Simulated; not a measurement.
# W3Al6, PBE: a self-consistent calculation at fixed positions

Program: an electronic-structure code (development build), plane waves with its own PAW datasets. The cell is strained, with displaced atoms. It was generated, and needn't be a real material.

## Input

Lengths are in Å, energies in eV and positions fractional. Keys for the starting density, mixing and convergence are left out.

```yaml
crystal:
  lattice:
    - [4.780494, 0.006065, 0.096786]
    - [-2.384994, 4.028009, -0.023616]
    - [0.134819, 0.039853, 6.677522]
  atoms:
    - { symbol: W, position: [0.476653, 0.493048, 0.153715] }
    - { symbol: W, position: [0.955667, 0.523962, 0.832768] }
    - { symbol: W, position: [0.496302, 0.986746, 0.510328] }
    - { symbol: Al, position: [0.853355, 0.151502, 0.186609] }
    - { symbol: Al, position: [0.703346, 0.898422, 0.845975] }
    - { symbol: Al, position: [0.885781, 0.709727, 0.472727] }
    - { symbol: Al, position: [0.187589, 0.874367, 0.165194] }
    - { symbol: Al, position: [0.283679, 0.110489, 0.825897] }
    - { symbol: Al, position: [0.175154, 0.3319, 0.498828] }
kpoints:
  mp_grid: { grid: [5, 5, 3], shift: [0.5, 0.0, 0.0] }
magnetization:
  spin_polarized: false
scf:
  occupations: { method: fermi_dirac }
  lower_state_search: "off"
hamiltonian:
  pseudopotentials: { kind: paw }
  xc: pbe
basis:
  ecutwfc: 420
```

## Result

- Free energy: -34377.0445 eV per cell, -3819.6716 eV per atom (its zero depends on the PAW datasets)
- Energy extrapolated to zero smearing: -34376.9502 eV per cell
- Valence electrons: 60
- k-points at the start of the run: 38
- Spin: not polarised

Electrons near each atom are the smooth valence density's integral over a sphere (radii in Å: W 1.40, Al 1.40). The spheres may overlap, only waves up to 11 Å⁻¹ are summed, and the values aren't ionic charges.

| Atom | Electrons |
|---|---|
| W 1 | 12.62 |
| W 2 | 12.62 |
| W 3 | 12.68 |
| Al 4 | 2.74 |
| Al 5 | 2.76 |
| Al 6 | 2.68 |
| Al 7 | 2.81 |
| Al 8 | 2.93 |
| Al 9 | 2.68 |

Long-wave Fourier components of the smooth valence density, as its integral over the cell times exp(-iG·r), in electrons:

| h k l | d, Å | Re | Im |
|---|---|---|---|
| 0 0 1 | 6.673 | 0.69 | 0.78 |
| 1 0 0 | 4.114 | -7.85 | 0.47 |
| 1 -1 0 | 4.106 | -7.47 | -2.49 |
| 0 1 0 | 4.031 | -6.80 | 1.78 |
| 1 0 1 | 3.568 | 4.00 | 13.4 |
| 1 -1 1 | 3.543 | 12.8 | -15.2 |
| 0 1 1 | 3.469 | -17.1 | 0.21 |
| 1 -1 -1 | 3.453 | 4.93 | 11.5 |
| 1 0 -1 | 3.440 | 9.81 | -11.3 |
| 0 1 -1 | 3.432 | -14.1 | -0.76 |
| 0 0 2 | 3.337 | 0.96 | -1.24 |
| 1 0 2 | 2.645 | -9.40 | 10.9 |
| 1 -1 2 | 2.626 | -2.33 | -8.05 |
| 0 1 2 | 2.586 | 9.52 | 0.04 |

This state isn't known to be the ground state.
